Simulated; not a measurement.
# WCl6, a composed functional: a self-consistent calculation at fixed positions

Program: an electronic-structure code (development build), plane waves with its own PAW datasets. The cell is strained, with displaced atoms. It was generated, and needn't be a real material.

## Input

Lengths are in Å, energies in eV and positions fractional. Keys for the starting density, mixing and convergence are left out.

```yaml
crystal:
  lattice:
    - [3.042412, 5.136097, 0.088591]
    - [-2.956224, 5.086337, -0.031457]
    - [-2.875317, 1.708981, 5.338437]
  atoms:
    - { symbol: W, position: [0.968101, 0.034216, 0.981605] }
    - { symbol: Cl, position: [0.356344, 0.831554, 0.261385] }
    - { symbol: Cl, position: [0.773164, 0.167328, 0.205443] }
    - { symbol: Cl, position: [0.096388, 0.525051, 0.266812] }
    - { symbol: Cl, position: [0.617324, 0.136399, 0.782681] }
    - { symbol: Cl, position: [0.193264, 0.864557, 0.745169] }
    - { symbol: Cl, position: [0.905252, 0.454799, 0.747256] }
kpoints:
  mp_grid: { grid: [2, 3, 2], shift: [0, 0, 0] }
magnetization:
  spin_polarized: false
scf:
  occupations: { method: fermi_dirac }
hamiltonian:
  pseudopotentials: { kind: paw }
  xc:
    exchange: pbe
    correlation: pbe
    exx: { coeff: 0.302, omega: 0.292 }
basis:
  ecutwfc: 420
```

## Result

The hybrid ran on the mesh above. Its free energy and density were then corrected to a 4×4×4 mesh, by adding the change that a PBE run showed between the two meshes.

- Free energy: -16870.8996 eV per cell, -2410.1285 eV per atom (its zero depends on the PAW datasets)
- Valence electrons: 56
- k-points at the start of the run: 8
- Spin: not polarised

Electrons near each atom are the smooth valence density's integral over a sphere (radii in Å: W 1.40, Cl 1.28). The spheres may overlap, only waves up to 11 Å⁻¹ are summed, and the values aren't ionic charges.

| Atom | Electrons |
|---|---|
| W 1 | 13.36 |
| Cl 2 | 6.30 |
| Cl 3 | 6.55 |
| Cl 4 | 6.29 |
| Cl 5 | 6.41 |
| Cl 6 | 6.33 |
| Cl 7 | 6.48 |

Long-wave Fourier components of the smooth valence density, as its integral over the cell times exp(-iG·r), in electrons:

| h k l | d, Å | Re | Im |
|---|---|---|---|
| 0 0 1 | 5.385 | 12.3 | 1.22 |
| 1 0 0 | 5.016 | 14.6 | 1.50 |
| 1 1 0 | 4.858 | 15.2 | -0.15 |
| 0 1 1 | 4.853 | 14.7 | -1.60 |
| 0 1 0 | 4.391 | 11.3 | -2.62 |
| 1 1 1 | 4.340 | 12.4 | 1.61 |
| 1 0 -1 | 4.299 | 12.2 | 3.04 |
| 1 0 1 | 3.256 | 3.92 | 5.03 |
| 1 1 -1 | 3.152 | 7.50 | 0.87 |
| 0 1 2 | 3.131 | 5.46 | -0.82 |
| 1 -1 -1 | 2.997 | -2.59 | 1.75 |
| 2 1 0 | 2.983 | -0.55 | -0.31 |
| 1 2 1 | 2.941 | -4.24 | -1.88 |
| 0 1 -1 | 2.771 | 5.62 | -4.85 |

This state isn't known to be the ground state.
